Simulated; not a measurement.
# Bi4Nd2Pd2, a composed functional: a self-consistent calculation at fixed positions

Program: an electronic-structure code (development build), plane waves with its own PAW datasets. The cell is a known structure type with other elements put in, at an estimated volume. It was generated, and needn't be a real material.

## Input

Lengths are in Å, energies in eV and positions fractional. Keys for the starting density, mixing and convergence are left out.

```yaml
crystal:
  lattice:
    - [4.61147326, 0.0, 0.0]
    - [0.0, 4.61147326, 0.0]
    - [0.0, 0.0, 9.87929571]
  atoms:
    - { symbol: Bi, position: [0.25, 0.25, 0.8174] }
    - { symbol: Bi, position: [0.75, 0.75, 0.1826] }
    - { symbol: Nd, position: [0.75, 0.75, 0.7617] }
    - { symbol: Nd, position: [0.25, 0.25, 0.2383] }
    - { symbol: Bi, position: [0.75, 0.25, 0.5] }
    - { symbol: Bi, position: [0.25, 0.75, 0.5] }
    - { symbol: Pd, position: [0.75, 0.25, 0.0] }
    - { symbol: Pd, position: [0.25, 0.75, 0.0] }
kpoints:
  mp_grid: { grid: [4, 4, 2], shift: [0.0, 0.0, 0.5] }
magnetization:
  spin_polarized: false
scf:
  occupations: { method: fermi_dirac }
  lower_state_search: "off"
hamiltonian:
  pseudopotentials: { kind: paw }
  xc: { exchange: slater, correlation: lda }
basis:
  ecutwfc: 420
```

## Result

- Free energy: -76322.9920 eV per cell, -9540.3740 eV per atom (its zero depends on the PAW datasets)
- Energy extrapolated to zero smearing: -76322.3633 eV per cell
- Valence electrons: 124
- k-points at the start of the run: 6
- Spin: not polarised

Electrons near each atom are the smooth valence density's integral over a sphere (radii in Å: Bi 1.40, Nd 1.40, Pd 1.40). The spheres may overlap, only waves up to 11 Å⁻¹ are summed, and the values aren't ionic charges.

| Atom | Electrons |
|---|---|
| Bi 1 | 12.93 |
| Bi 2 | 12.93 |
| Nd 3 | 11.51 |
| Nd 4 | 11.51 |
| Bi 5 | 12.88 |
| Bi 6 | 12.88 |
| Pd 7 | 17.20 |
| Pd 8 | 17.20 |

Long-wave Fourier components of the smooth valence density, as its integral over the cell times exp(-iG·r), in electrons:

| h k l | d, Å | Re | Im |
|---|---|---|---|
| 0 0 1 | 9.879 | 19.9 | 0.00 |
| 0 0 2 | 4.940 | 18.1 | 0.00 |
| 0 1 1 | 4.179 | 1.04 | 0.00 |
| 0 1 -1 | 4.179 | -1.04 | 0.00 |
| 1 0 1 | 4.179 | 1.04 | 0.00 |
| 1 0 -1 | 4.179 | -1.04 | 0.00 |
| 0 1 2 | 3.371 | 11.1 | 0.00 |
| 0 1 -2 | 3.371 | -11.1 | 0.00 |
| 1 0 2 | 3.371 | 11.1 | 0.00 |
| 1 0 -2 | 3.371 | -11.1 | 0.00 |
| 0 0 3 | 3.293 | -12.1 | 0.00 |
| 1 1 0 | 3.261 | 10.5 | 0.00 |
| 1 -1 0 | 3.261 | -10.5 | 0.00 |
| 1 1 1 | 3.096 | -0.11 | 0.00 |

This state isn't known to be the ground state.
